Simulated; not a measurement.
# Ca2CuO3, a composed functional +U: a self-consistent calculation at fixed positions

Program: an electronic-structure code (development build), plane waves with its own PAW datasets. The cell is strained, with displaced atoms. It was generated, and needn't be a real material.

## Input

Lengths are in Å, energies in eV and positions fractional. Keys for the starting density, mixing and convergence are left out.

```yaml
crystal:
  lattice:
    - [0.00184, -0.004933, 3.399745]
    - [-0.002713, -3.747713, 0.00572]
    - [5.96959, 1.880716, -1.699278]
  atoms:
    - { symbol: Ca, position: [0.684619, 0.216575, 0.310476] }
    - { symbol: Ca, position: [0.34052, 0.850764, 0.699938] }
    - { symbol: Cu, position: [0.997444, 0.500588, 0.027731] }
    - { symbol: O, position: [0.881206, 0.334555, 0.7001] }
    - { symbol: O, position: [0.14624, 0.660874, 0.313299] }
    - { symbol: O, position: [0.959846, 0.03132, 0.993751] }
kpoints:
  mp_grid: { grid: [6, 5, 3], shift: [0.5, 0.0, 0.0] }
magnetization:
  spin_polarized: false
scf:
  occupations: { method: cold, width: 0.0101 }
  lower_state_search: "off"
hamiltonian:
  pseudopotentials: { kind: paw }
  xc: { exchange: { rpbe: 0.79, b88: 0.21 }, correlation: pbesol }
  hubbard:
    projectors: all-electron-ortho-atomic
    sites: [{ species: Cu, l: d, u: 4.26, j: 0.78 }]
basis:
  ecutwfc: 420
```

## Result

- Free energy: -12000.1714 eV per cell, -2000.0286 eV per atom (its zero depends on the PAW datasets)
- Energy extrapolated to zero smearing: -12000.1714 eV per cell
- Valence electrons: 57
- k-points at the start of the run: 45
- Spin: not polarised

Electrons near each atom are the smooth valence density's integral over a sphere (radii in Å: Ca 1.40, Cu 1.40, O 0.95). The spheres may overlap, only waves up to 11 Å⁻¹ are summed, and the values aren't ionic charges.

| Atom | Electrons |
|---|---|
| Ca 1 | 8.62 |
| Ca 2 | 8.60 |
| Cu 3 | 20.22 |
| O 4 | 5.66 |
| O 5 | 5.79 |
| O 6 | 5.78 |

Eigenvalues of the Hubbard occupation matrices (for one spin):

- Cu 3 3d: 0.79 0.95 0.99 0.99 1.00

Long-wave Fourier components of the smooth valence density, as its integral over the cell times exp(-iG·r), in electrons:

| h k l | d, Å | Re | Im |
|---|---|---|---|
| 0 0 1 | 5.969 | 13.3 | -2.42 |
| 0 1 -1 | 3.577 | -7.49 | -5.80 |
| 0 1 0 | 3.574 | -10.6 | -2.10 |
| 1 0 0 | 3.271 | 20.4 | 1.33 |
| 1 0 -1 | 3.269 | 15.7 | 4.04 |
| 0 0 2 | 2.985 | 2.55 | -3.48 |
| 0 1 -2 | 2.730 | -10.1 | -3.68 |
| 0 1 1 | 2.726 | -11.1 | 4.10 |
| 1 0 1 | 2.586 | 19.4 | -1.09 |
| 1 0 -2 | 2.583 | 17.6 | 5.42 |
| 1 1 -1 | 2.522 | -25.9 | 0.20 |
| 1 -1 0 | 2.514 | -27.0 | 0.96 |
| 1 1 -2 | 2.323 | -4.78 | -4.57 |
| 1 1 0 | 2.323 | -1.71 | -1.59 |

This state isn't known to be the ground state.
